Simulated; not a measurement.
# AgInLi2, PBEsol: a self-consistent calculation at fixed positions

Program: an electronic-structure code (development build), plane waves with its own PAW datasets. The cell is a known structure type with other elements put in, at an estimated volume. It was generated, and needn't be a real material.

## Input

Lengths are in Å, energies in eV and positions fractional. Keys for the starting density, mixing and convergence are left out.

```yaml
crystal:
  lattice:
    - [0.0, 3.284353, 3.284353]
    - [3.284353, 0.0, 3.284353]
    - [3.284353, 3.284353, 0.0]
  atoms:
    - { symbol: Ag, position: [0.75, 0.75, 0.75] }
    - { symbol: In, position: [0.0, 0.0, 0.0] }
    - { symbol: Li, position: [0.25, 0.25, 0.25] }
    - { symbol: Li, position: [0.5, 0.5, 0.5] }
kpoints:
  mp_grid: { grid: [5, 5, 5], shift: [0.0, 0.0, 0.0] }
magnetization:
  spin_polarized: false
scf:
  occupations: { method: fermi_dirac }
  lower_state_search: "off"
hamiltonian:
  pseudopotentials: { kind: paw }
  xc: pbesol
basis:
  ecutwfc: 420
```

## Result

- Free energy: -13454.8850 eV per cell, -3363.7212 eV per atom (its zero depends on the PAW datasets)
- Energy extrapolated to zero smearing: -13454.8564 eV per cell
- Valence electrons: 38
- k-points at the start of the run: 10
- Spin: not polarised

Electrons near each atom are the smooth valence density's integral over a sphere (radii in Å: Ag 1.40, In 1.40, Li 1.40). The spheres may overlap, only waves up to 11 Å⁻¹ are summed, and the values aren't ionic charges.

| Atom | Electrons |
|---|---|
| Ag 1 | 18.08 |
| In 2 | 11.51 |
| Li 3 | 2.69 |
| Li 4 | 2.66 |

Long-wave Fourier components of the smooth valence density, as its integral over the cell times exp(-iG·r), in electrons:

| h k l | d, Å | Re | Im |
|---|---|---|---|
| 0 1 0 | 3.792 | 6.92 | 12.5 |
| 1 0 0 | 3.792 | 6.92 | 12.5 |
| 0 0 1 | 3.792 | 6.92 | 12.5 |
| 1 1 1 | 3.792 | 6.92 | -12.5 |
| 0 1 1 | 3.284 | -5.27 | 0.00 |
| 1 0 1 | 3.284 | -5.27 | 0.00 |
| 1 1 0 | 3.284 | -5.27 | 0.00 |
| 1 -1 0 | 2.322 | 18.9 | 0.00 |
| 0 1 -1 | 2.322 | 18.9 | 0.00 |
| 1 0 -1 | 2.322 | 18.9 | 0.00 |
| 1 2 1 | 2.322 | 18.9 | 0.00 |
| 2 1 1 | 2.322 | 18.9 | 0.00 |
| 1 1 2 | 2.322 | 18.9 | 0.00 |
| 0 2 1 | 1.980 | 3.17 | -6.71 |

This state isn't known to be the ground state.
